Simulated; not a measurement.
# NiTlS2, ωPBEh: a self-consistent calculation at fixed positions

Program: an electronic-structure code (development build), plane waves with its own PAW datasets. The cell is a known structure type with other elements put in, at an estimated volume. It was generated, and needn't be a real material.

## Input

Lengths are in Å, energies in eV and positions fractional. Keys for the starting density, mixing and convergence are left out.

```yaml
crystal:
  lattice:
    - [1.71151974, 2.96443672, 0.0]
    - [-1.71151974, 2.96443672, 0.0]
    - [0.0, 0.0, 6.39530841]
  atoms:
    - { symbol: Ni, position: [0.0, 0.0, 0.0], spin: 2.0 }
    - { symbol: Tl, position: [0.0, 0.0, 0.5], spin: 0.0 }
    - { symbol: S, position: [0.3333, 0.3334, 0.245], spin: 0.0 }
    - { symbol: S, position: [0.6667, 0.6666, 0.755], spin: 0.0 }
kpoints:
  mp_grid: { grid: [6, 6, 3], shift: [0, 0, 0] }
magnetization:
  spin_polarized: true
scf:
  occupations: { method: gaussian, width: 0.2173 }
hamiltonian:
  pseudopotentials: { kind: paw }
  xc: wpbeh
basis:
  ecutwfc: 420
```

## Result

- Free energy: -19079.7463 eV per cell, -4769.9366 eV per atom (its zero depends on the PAW datasets)
- Energy extrapolated to zero smearing: -19079.7332 eV per cell
- Valence electrons: 43
- k-points at the start of the run: 34
- Spin: collinear
- Total spin moment of the cell: about 1.5 μB

Electrons near each atom are the smooth valence density's integral over a sphere (radii in Å: Ni 1.38, Tl 1.40, S 1.32). The spheres may overlap, only waves up to 11 Å⁻¹ are summed, and the values aren't ionic charges. The spin moments are the program's own, from other spheres that don't overlap.

| Atom | Electrons | Spin moment, μB |
|---|---|---|
| Ni 1 | 17.25 | 1.43 |
| Tl 2 | 11.59 | -0.05 |
| S 3 | 5.55 | 0.07 |
| S 4 | 5.55 | 0.07 |

Long-wave Fourier components of the smooth valence density, as its integral over the cell times exp(-iG·r), in electrons:

| h k l | d, Å | Re | Im |
|---|---|---|---|
| 0 0 1 | 6.395 | 6.01 | 0.00 |
| 0 0 2 | 3.198 | 15.3 | 0.00 |
| 0 1 0 | 2.964 | 17.7 | 0.00 |
| 1 0 0 | 2.964 | 17.7 | 0.00 |
| 1 1 0 | 2.964 | 17.7 | 0.00 |
| 0 1 1 | 2.689 | 2.90 | 0.00 |
| 0 1 -1 | 2.689 | 10.3 | 0.00 |
| 1 0 1 | 2.689 | 2.89 | 0.00 |
| 1 0 -1 | 2.689 | 10.3 | 0.00 |
| 1 1 1 | 2.689 | 10.3 | 0.00 |
| 1 1 -1 | 2.689 | 2.89 | 0.00 |
| 0 1 2 | 2.174 | 16.8 | 0.00 |
| 0 1 -2 | 2.174 | 16.9 | 0.00 |
| 1 1 2 | 2.174 | 16.9 | 0.00 |

This state isn't known to be the ground state.
